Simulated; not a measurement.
# Pb2Tl4Zr2Se8, a composed functional: a self-consistent calculation at fixed positions

Program: an electronic-structure code (development build), plane waves with its own PAW datasets. The cell is strained, with displaced atoms. It was generated, and needn't be a real material.

## Input

Lengths are in Å, energies in eV and positions fractional. Keys for the starting density, mixing and convergence are left out.

```yaml
crystal:
  lattice:
    - [-0.025854, 8.216902, -0.048598]
    - [7.732305, -4.132722, 0.028753]
    - [2.214978, 0.031076, -6.431398]
  atoms:
    - { symbol: Pb, position: [0.598585, 0.983917, 0.768665] }
    - { symbol: Pb, position: [0.38515, 0.986589, 0.263857] }
    - { symbol: Tl, position: [0.617207, 0.48128, 0.772015] }
    - { symbol: Tl, position: [0.109781, 0.516309, 0.718037] }
    - { symbol: Tl, position: [0.363027, 0.495156, 0.226973] }
    - { symbol: Tl, position: [0.895116, 0.510429, 0.289392] }
    - { symbol: Zr, position: [0.148105, 0.000236, 0.760963] }
    - { symbol: Zr, position: [0.865176, 0.980666, 0.238784] }
    - { symbol: Se, position: [0.219905, 0.200653, 0.969335] }
    - { symbol: Se, position: [0.976924, 0.779654, 0.521101] }
    - { symbol: Se, position: [0.793179, 0.819408, 0.01629] }
    - { symbol: Se, position: [0.00786, 0.205727, 0.50076] }
    - { symbol: Se, position: [0.438785, 0.204792, 0.541382] }
    - { symbol: Se, position: [0.237248, 0.787147, 0.992761] }
    - { symbol: Se, position: [0.533354, 0.769022, 0.462978] }
    - { symbol: Se, position: [0.758011, 0.204623, 0.030919] }
kpoints:
  mp_grid: { grid: [3, 3, 3], shift: [0.5, 0.5, 0.5] }
magnetization:
  spin_polarized: false
scf:
  occupations: { method: fermi_dirac }
  lower_state_search: "off"
hamiltonian:
  pseudopotentials: { kind: paw }
  xc:
    exchange: { pbe: { weight: 1.0, kappa: 1.016, mu: 0.1134 } }
    correlation: lda
basis:
  ecutwfc: 420
```

## Result

- Free energy: -121013.6215 eV per cell, -7563.3513 eV per atom (its zero depends on the PAW datasets)
- Energy extrapolated to zero smearing: -121013.6203 eV per cell
- Valence electrons: 232
- k-points at the start of the run: 14
- Spin: not polarised

Electrons near each atom are the smooth valence density's integral over a sphere (radii in Å: Pb 1.40, Tl 1.40, Zr 1.40, Se 1.40). The spheres may overlap, only waves up to 11 Å⁻¹ are summed, and the values aren't ionic charges.

| Atom | Electrons |
|---|---|
| Pb 1 | 11.98 |
| Pb 2 | 12.00 |
| Tl 3 | 11.25 |
| Tl 4 | 11.24 |
| Tl 5 | 11.25 |
| Tl 6 | 11.24 |
| Zr 7 | 10.32 |
| Zr 8 | 10.27 |
| Se 9 | 15.23 |
| Se 10 | 15.18 |
| Se 11 | 15.39 |
| Se 12 | 15.10 |
| Se 13 | 15.28 |
| Se 14 | 15.26 |
| Se 15 | 15.15 |
| Se 16 | 15.15 |

Long-wave Fourier components of the smooth valence density, as its integral over the cell times exp(-iG·r), in electrons:

| h k l | d, Å | Re | Im |
|---|---|---|---|
| 0 1 0 | 7.300 | 30.8 | 3.96 |
| 1 -1 0 | 7.191 | 5.79 | -1.00 |
| 1 0 0 | 7.130 | 5.77 | -4.09 |
| 0 0 1 | 6.432 | 0.29 | 1.63 |
| 0 1 1 | 5.864 | 16.1 | -0.68 |
| 1 0 1 | 5.237 | 8.77 | 1.08 |
| 1 -1 -1 | 5.196 | -17.0 | 0.40 |
| 1 -1 1 | 4.473 | 7.69 | 4.26 |
| 1 0 -1 | 4.419 | -6.03 | 1.86 |
| 1 -2 0 | 4.205 | 1.63 | 3.92 |
| 0 1 -1 | 4.197 | 1.38 | -1.67 |
| 1 1 0 | 4.169 | -11.3 | 2.54 |
| 2 -1 0 | 4.108 | -7.86 | -0.29 |
| 1 -2 -1 | 4.069 | 0.59 | 0.08 |

This state isn't known to be the ground state.
